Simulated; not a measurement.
# Ru2AlNb, r2SCAN: a self-consistent calculation at fixed positions

Program: an electronic-structure code (development build), plane waves with its own PAW datasets. The cell matches entry 1523383 of the Crystallography Open Database, at 0.986 times its volume per atom.

## Input

Lengths are in Å, energies in eV and positions fractional. Keys for the starting density, mixing and convergence are left out.

```yaml
crystal:
  lattice:
    - [0.0, 3.052885, 3.052885]
    - [3.052885, 0.0, 3.052885]
    - [3.052885, 3.052885, 0.0]
  atoms:
    - { symbol: Ru, position: [0.25, 0.25, 0.25] }
    - { symbol: Ru, position: [0.75, 0.75, 0.75] }
    - { symbol: Al, position: [0.0, 0.0, 0.0] }
    - { symbol: Nb, position: [0.5, 0.5, 0.5] }
kpoints:
  mp_grid: { grid: [5, 5, 5], shift: [0.0, 0.0, 0.0] }
magnetization:
  spin_polarized: false
scf:
  occupations: { method: gaussian, width: 0.0139 }
  lower_state_search: "off"
hamiltonian:
  pseudopotentials: { kind: paw }
  xc: r2scan
basis:
  ecutwfc: 500
```

## Result

- Free energy: -16888.4170 eV per cell, -4222.1042 eV per atom (its zero depends on the PAW datasets)
- Energy extrapolated to zero smearing: -16888.4169 eV per cell
- Valence electrons: 48
- k-points at the start of the run: 10
- Spin: not polarised

Electrons near each atom are the smooth valence density's integral over a sphere (radii in Å: Ru 1.40, Al 1.40, Nb 1.40). The spheres may overlap, only waves up to 11 Å⁻¹ are summed, and the values aren't ionic charges.

| Atom | Electrons |
|---|---|
| Ru 1 | 15.47 |
| Ru 2 | 15.47 |
| Al 3 | 2.60 |
| Nb 4 | 11.61 |

Long-wave Fourier components of the smooth valence density, as its integral over the cell times exp(-iG·r), in electrons:

| h k l | d, Å | Re | Im |
|---|---|---|---|
| 0 0 1 | 3.525 | -7.00 | 0.00 |
| 0 1 0 | 3.525 | -7.00 | 0.00 |
| 1 0 0 | 3.525 | -7.00 | 0.00 |
| 1 1 1 | 3.525 | -7.00 | 0.00 |
| 0 1 1 | 3.053 | -12.2 | 0.00 |
| 1 0 1 | 3.053 | -12.2 | 0.00 |
| 1 1 0 | 3.053 | -12.2 | 0.00 |
| 0 1 -1 | 2.159 | 17.1 | 0.00 |
| 1 0 -1 | 2.159 | 17.1 | 0.00 |
| 1 1 2 | 2.159 | 17.1 | 0.00 |
| 1 2 1 | 2.159 | 17.1 | 0.00 |
| 1 -1 0 | 2.159 | 17.1 | 0.00 |
| 2 1 1 | 2.159 | 17.1 | 0.00 |
| 0 1 2 | 1.841 | -3.25 | 0.00 |

This state isn't known to be the ground state.
